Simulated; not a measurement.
# YNb6Sn6, PBE: a self-consistent calculation at fixed positions

Program: an electronic-structure code (development build), plane waves with its own PAW datasets. The cell is strained, with displaced atoms. It was generated, and needn't be a real material.

## Input

Lengths are in Å, energies in eV and positions fractional. Keys for the starting density, mixing and convergence are left out.

```yaml
crystal:
  lattice:
    - [2.832075, 4.987608, -0.00995]
    - [-2.824038, 4.982968, -0.017255]
    - [0.012071, -0.025953, 9.488206]
  atoms:
    - { symbol: "Y", position: [0.996828, 0.006207, 0.501101] }
    - { symbol: Nb, position: [0.489374, 0.506472, 0.251575] }
    - { symbol: Nb, position: [0.499209, 0.999428, 0.249561] }
    - { symbol: Nb, position: [0.992662, 0.513041, 0.25284] }
    - { symbol: Nb, position: [0.995173, 0.509845, 0.754455] }
    - { symbol: Nb, position: [0.493654, 0.994705, 0.74279] }
    - { symbol: Nb, position: [0.485072, 0.514345, 0.749982] }
    - { symbol: Sn, position: [0.996594, 0.007462, 0.173121] }
    - { symbol: Sn, position: [0.991517, 0.001601, 0.823601] }
    - { symbol: Sn, position: [0.679377, 0.659015, 0.002431] }
    - { symbol: Sn, position: [0.332205, 0.327477, 0.001684] }
    - { symbol: Sn, position: [0.659067, 0.670886, 0.501502] }
    - { symbol: Sn, position: [0.336857, 0.332744, 0.49822] }
kpoints:
  mp_grid: { grid: [4, 4, 2], shift: [0.5, 0.0, 0.0] }
magnetization:
  spin_polarized: false
scf:
  occupations: { method: fermi_dirac }
  lower_state_search: "off"
hamiltonian:
  pseudopotentials: { kind: paw }
  xc: pbe
basis:
  ecutwfc: 420
```

## Result

- Free energy: -67311.3580 eV per cell, -5177.7968 eV per atom (its zero depends on the PAW datasets)
- Energy extrapolated to zero smearing: -67311.2939 eV per cell
- Valence electrons: 173
- k-points at the start of the run: 16
- Spin: not polarised

Electrons near each atom are the smooth valence density's integral over a sphere (radii in Å: Y 1.40, Nb 1.40, Sn 1.40). The spheres may overlap, only waves up to 11 Å⁻¹ are summed, and the values aren't ionic charges.

| Atom | Electrons |
|---|---|
| Y 1 | 8.88 |
| Nb 2 | 11.47 |
| Nb 3 | 11.49 |
| Nb 4 | 11.49 |
| Nb 5 | 11.49 |
| Nb 6 | 11.49 |
| Nb 7 | 11.46 |
| Sn 8 | 12.42 |
| Sn 9 | 12.44 |
| Sn 10 | 12.46 |
| Sn 11 | 12.44 |
| Sn 12 | 12.57 |
| Sn 13 | 12.55 |

Long-wave Fourier components of the smooth valence density, as its integral over the cell times exp(-iG·r), in electrons:

| h k l | d, Å | Re | Im |
|---|---|---|---|
| 0 0 1 | 9.488 | 1.39 | -0.19 |
| 1 1 0 | 4.985 | -12.4 | 0.12 |
| 1 0 0 | 4.923 | -11.7 | -0.09 |
| 0 1 0 | 4.916 | -11.7 | 1.85 |
| 0 0 2 | 4.744 | -20.2 | -0.76 |
| 1 1 -1 | 4.423 | 0.97 | -0.14 |
| 1 1 1 | 4.403 | 1.72 | 0.55 |
| 0 1 -1 | 4.374 | 2.48 | -0.88 |
| 1 0 -1 | 4.371 | 3.93 | 0.41 |
| 1 0 1 | 4.369 | 4.51 | 1.04 |
| 0 1 1 | 4.356 | 0.37 | -0.25 |
| 1 1 -2 | 3.446 | -6.50 | -0.54 |
| 1 1 2 | 3.427 | -8.48 | -0.29 |
| 0 1 -2 | 3.422 | -7.15 | -0.96 |

This state isn't known to be the ground state.
